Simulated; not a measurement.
# Co2C2O6, a composed functional: a self-consistent calculation at fixed positions

Program: an electronic-structure code (development build), plane waves with its own PAW datasets. The cell matches entry 9000101 of the Crystallography Open Database, at 1.000 times its volume per atom.

## Input

Lengths are in Å, energies in eV and positions fractional. Keys for the starting density, mixing and convergence are left out.

```yaml
crystal:
  lattice:
    - [2.32878085, 1.3445246, 4.9854238]
    - [-2.32878085, 1.3445246, 4.9854238]
    - [0.0, -2.68904921, 4.9854238]
  atoms:
    - { symbol: Co, position: [0.0, 0.0, 0.0] }
    - { symbol: Co, position: [0.5, 0.5, 0.5] }
    - { symbol: C, position: [0.25, 0.25, 0.25] }
    - { symbol: C, position: [0.75, 0.75, 0.75] }
    - { symbol: O, position: [0.5261, 0.9739, 0.25] }
    - { symbol: O, position: [0.25, 0.5261, 0.9739] }
    - { symbol: O, position: [0.9739, 0.25, 0.5261] }
    - { symbol: O, position: [0.4739, 0.0261, 0.75] }
    - { symbol: O, position: [0.75, 0.4739, 0.0261] }
    - { symbol: O, position: [0.0261, 0.75, 0.4739] }
kpoints:
  mp_grid: { grid: [5, 5, 5], shift: [0.5, 0.5, 0.5] }
magnetization:
  spin_polarized: false
scf:
  occupations: { method: gaussian, width: 0.2583 }
  lower_state_search: "off"
hamiltonian:
  pseudopotentials: { kind: paw }
  xc: { exchange: { pbe: 0.28, rpw86: 0.72 }, correlation: pbesol }
basis:
  ecutwfc: 420
```

## Result

- Free energy: -14240.5474 eV per cell, -1424.0547 eV per atom (its zero depends on the PAW datasets)
- Energy extrapolated to zero smearing: -14240.3964 eV per cell
- Valence electrons: 78
- k-points at the start of the run: 19
- Spin: not polarised

Electrons near each atom are the smooth valence density's integral over a sphere (radii in Å: Co 1.39, C 1.06, O 0.95). The spheres may overlap, only waves up to 11 Å⁻¹ are summed, and the values aren't ionic charges.

| Atom | Electrons |
|---|---|
| Co 1 | 16.47 |
| Co 2 | 16.47 |
| C 3 | 5.93 |
| C 4 | 5.93 |
| O 5 | 5.95 |
| O 6 | 5.95 |
| O 7 | 5.95 |
| O 8 | 5.95 |
| O 9 | 5.95 |
| O 10 | 5.95 |

Long-wave Fourier components of the smooth valence density, as its integral over the cell times exp(-iG·r), in electrons:

| h k l | d, Å | Re | Im |
|---|---|---|---|
| 0 1 1 | 3.550 | 15.7 | 0.00 |
| 1 1 0 | 3.550 | 15.7 | 0.00 |
| 1 0 1 | 3.550 | 15.7 | 0.00 |
| 1 2 1 | 2.742 | 33.0 | 0.00 |
| 1 1 2 | 2.742 | 33.0 | 0.00 |
| 2 1 1 | 2.742 | 33.0 | 0.00 |
| 2 2 2 | 2.493 | -3.80 | 0.00 |
| 0 1 -1 | 2.329 | 15.2 | 0.00 |
| 1 0 -1 | 2.329 | 15.2 | 0.00 |
| 1 -1 0 | 2.329 | 15.2 | 0.00 |
| 0 1 2 | 2.110 | -14.9 | 0.00 |
| 0 2 1 | 2.110 | 14.9 | 0.00 |
| 1 2 0 | 2.110 | -14.9 | 0.00 |
| 2 1 0 | 2.110 | 14.9 | 0.00 |

This state isn't known to be the ground state.
